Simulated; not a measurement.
# I2Nd6In2, PBE: a self-consistent calculation at fixed positions

Program: an electronic-structure code (development build), plane waves with its own PAW datasets. The cell is a known structure type with other elements put in, at an estimated volume. It was generated, and needn't be a real material.

## Input

Lengths are in Å, energies in eV and positions fractional. Keys for the starting density, mixing and convergence are left out.

```yaml
crystal:
  lattice:
    - [5.59696492, 5.59696492, 0.0]
    - [5.59696492, -5.59696492, 0.0]
    - [0.0, 0.0, 5.59696492]
  atoms:
    - { symbol: I, position: [0.0, 0.5, 0.5], spin: 0.0 }
    - { symbol: I, position: [0.5, 0.0, 0.5], spin: 0.0 }
    - { symbol: Nd, position: [0.0, 0.5, 0.0], spin: 3.0 }
    - { symbol: Nd, position: [0.5, 0.0, 0.0], spin: 3.0 }
    - { symbol: Nd, position: [0.25, 0.75, 0.5], spin: 3.0 }
    - { symbol: Nd, position: [0.75, 0.25, 0.5], spin: 3.0 }
    - { symbol: Nd, position: [0.25, 0.25, 0.5], spin: 3.0 }
    - { symbol: Nd, position: [0.75, 0.75, 0.5], spin: 3.0 }
    - { symbol: In, position: [0.0, 0.0, 0.0], spin: 0.0 }
    - { symbol: In, position: [0.5, 0.5, 0.0], spin: 0.0 }
kpoints:
  mp_grid: { grid: [3, 3, 3], shift: [0.5, 0.5, 0.5] }
magnetization:
  spin_polarized: true
scf:
  occupations: { method: fermi_dirac }
hamiltonian:
  pseudopotentials: { kind: paw }
  xc: pbe
basis:
  ecutwfc: 420
```

## Result

- Free energy: -70207.7862 eV per cell, -7020.7786 eV per atom (its zero depends on the PAW datasets)
- Energy extrapolated to zero smearing: -70207.3450 eV per cell
- Valence electrons: 144
- k-points at the start of the run: 14 (the crystal's symmetry wasn't imposed)
- Spin: collinear
- Total spin moment of the cell: about 22.2 μB

Electrons near each atom are the smooth valence density's integral over a sphere (radii in Å: I 1.40, Nd 1.40, In 1.40). The spheres may overlap, only waves up to 11 Å⁻¹ are summed, and the values aren't ionic charges. The spin moments are the program's own, from other spheres that don't overlap.

| Atom | Electrons | Spin moment, μB |
|---|---|---|
| I 1 | 15.60 | 0.00 |
| I 2 | 15.60 | 0.00 |
| Nd 3 | 11.67 | 3.39 |
| Nd 4 | 11.67 | 3.38 |
| Nd 5 | 11.67 | 3.39 |
| Nd 6 | 11.67 | 3.39 |
| Nd 7 | 11.67 | 3.39 |
| Nd 8 | 11.67 | 3.39 |
| In 9 | 11.27 | -0.08 |
| In 10 | 11.27 | -0.08 |

Long-wave Fourier components of the smooth valence density, as its integral over the cell times exp(-iG·r), in electrons:

| h k l | d, Å | Re | Im |
|---|---|---|---|
| 1 1 0 | 5.597 | -28.5 | 0.00 |
| 0 0 1 | 5.597 | -28.5 | 0.00 |
| 1 -1 0 | 5.597 | -28.5 | 0.00 |
| 1 1 1 | 3.958 | 25.8 | 0.00 |
| 1 1 -1 | 3.958 | 25.8 | 0.00 |
| 2 0 0 | 3.958 | 25.8 | 0.00 |
| 0 2 0 | 3.958 | 25.8 | 0.00 |
| 1 -1 1 | 3.958 | 25.8 | 0.00 |
| 1 -1 -1 | 3.958 | 25.8 | 0.00 |
| 2 0 1 | 3.231 | 37.7 | 0.00 |
| 2 0 -1 | 3.231 | 37.7 | 0.00 |
| 0 2 1 | 3.231 | 37.7 | 0.00 |
| 0 2 -1 | 3.231 | 37.7 | 0.00 |
| 2 2 0 | 2.799 | 69.1 | 0.00 |

This state isn't known to be the ground state. An open f shell has many self-consistent states, and a run often ends in a higher one.
